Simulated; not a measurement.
# Pb4F8, r2SCAN: a self-consistent calculation at fixed positions

Program: an electronic-structure code (development build), plane waves with its own PAW datasets. The cell is strained, with displaced atoms. It was generated, and needn't be a real material.

## Input

Lengths are in Å, energies in eV and positions fractional. Keys for the starting density, mixing and convergence are left out.

```yaml
crystal:
  lattice:
    - [6.514191, -0.081064, -0.000899]
    - [-0.049079, 4.048588, -0.032253]
    - [-0.001068, -0.06329, 7.597497]
  atoms:
    - { symbol: Pb, position: [0.26472, 0.253967, 0.100137] }
    - { symbol: Pb, position: [0.243783, 0.747084, 0.592386] }
    - { symbol: Pb, position: [0.748317, 0.248489, 0.402153] }
    - { symbol: Pb, position: [0.748678, 0.751438, 0.886895] }
    - { symbol: F, position: [0.870859, 0.272922, 0.066037] }
    - { symbol: F, position: [0.634861, 0.731576, 0.572881] }
    - { symbol: F, position: [0.358852, 0.267021, 0.433503] }
    - { symbol: F, position: [0.139767, 0.736014, 0.933367] }
    - { symbol: F, position: [0.467585, 0.243974, 0.839881] }
    - { symbol: F, position: [0.03513, 0.745453, 0.340596] }
    - { symbol: F, position: [0.946108, 0.281063, 0.660868] }
    - { symbol: F, position: [0.5362, 0.751163, 0.163073] }
kpoints:
  mp_grid: { grid: [3, 5, 3], shift: [0.5, 0.0, 0.0] }
magnetization:
  spin_polarized: false
scf:
  occupations: { method: methfessel_paxton, width: 0.0592 }
  lower_state_search: "off"
hamiltonian:
  pseudopotentials: { kind: paw }
  xc: r2scan
total_charge: -1
basis:
  ecutwfc: 500
```

## Result

- Free energy: -54158.6611 eV per cell, -4513.2218 eV per atom (its zero depends on the PAW datasets)
- Energy extrapolated to zero smearing: -54158.6604 eV per cell
- Valence electrons: 113
- k-points at the start of the run: 23
- Spin: not polarised

Electrons near each atom are the smooth valence density's integral over a sphere (radii in Å: Pb 1.40, F 0.96). The spheres may overlap, only waves up to 11 Å⁻¹ are summed, and the values aren't ionic charges.

| Atom | Electrons |
|---|---|
| Pb 1 | 11.78 |
| Pb 2 | 11.82 |
| Pb 3 | 11.80 |
| Pb 4 | 11.77 |
| F 5 | 6.71 |
| F 6 | 6.73 |
| F 7 | 6.73 |
| F 8 | 6.72 |
| F 9 | 6.70 |
| F 10 | 6.70 |
| F 11 | 6.70 |
| F 12 | 6.69 |

Long-wave Fourier components of the smooth valence density, as its integral over the cell times exp(-iG·r), in electrons:

| h k l | d, Å | Re | Im |
|---|---|---|---|
| 0 0 1 | 7.597 | -1.02 | 0.67 |
| 1 0 0 | 6.513 | -0.83 | 0.51 |
| 1 0 -1 | 4.946 | 3.07 | -0.98 |
| 1 0 1 | 4.943 | -1.09 | -0.26 |
| 0 1 0 | 4.047 | -4.11 | 0.17 |
| 0 0 2 | 3.798 | 16.0 | 0.39 |
| 0 1 -1 | 3.596 | 11.0 | -0.13 |
| 0 1 1 | 3.548 | -9.46 | -1.21 |
| 1 -1 0 | 3.476 | -2.12 | -1.12 |
| 1 1 0 | 3.400 | -0.97 | 0.89 |
| 1 0 -2 | 3.282 | 13.1 | -3.17 |
| 1 0 2 | 3.280 | -12.1 | -2.19 |
| 2 0 0 | 3.256 | -15.1 | 1.46 |
| 1 -1 1 | 3.177 | 12.0 | -0.65 |

This state isn't known to be the ground state.
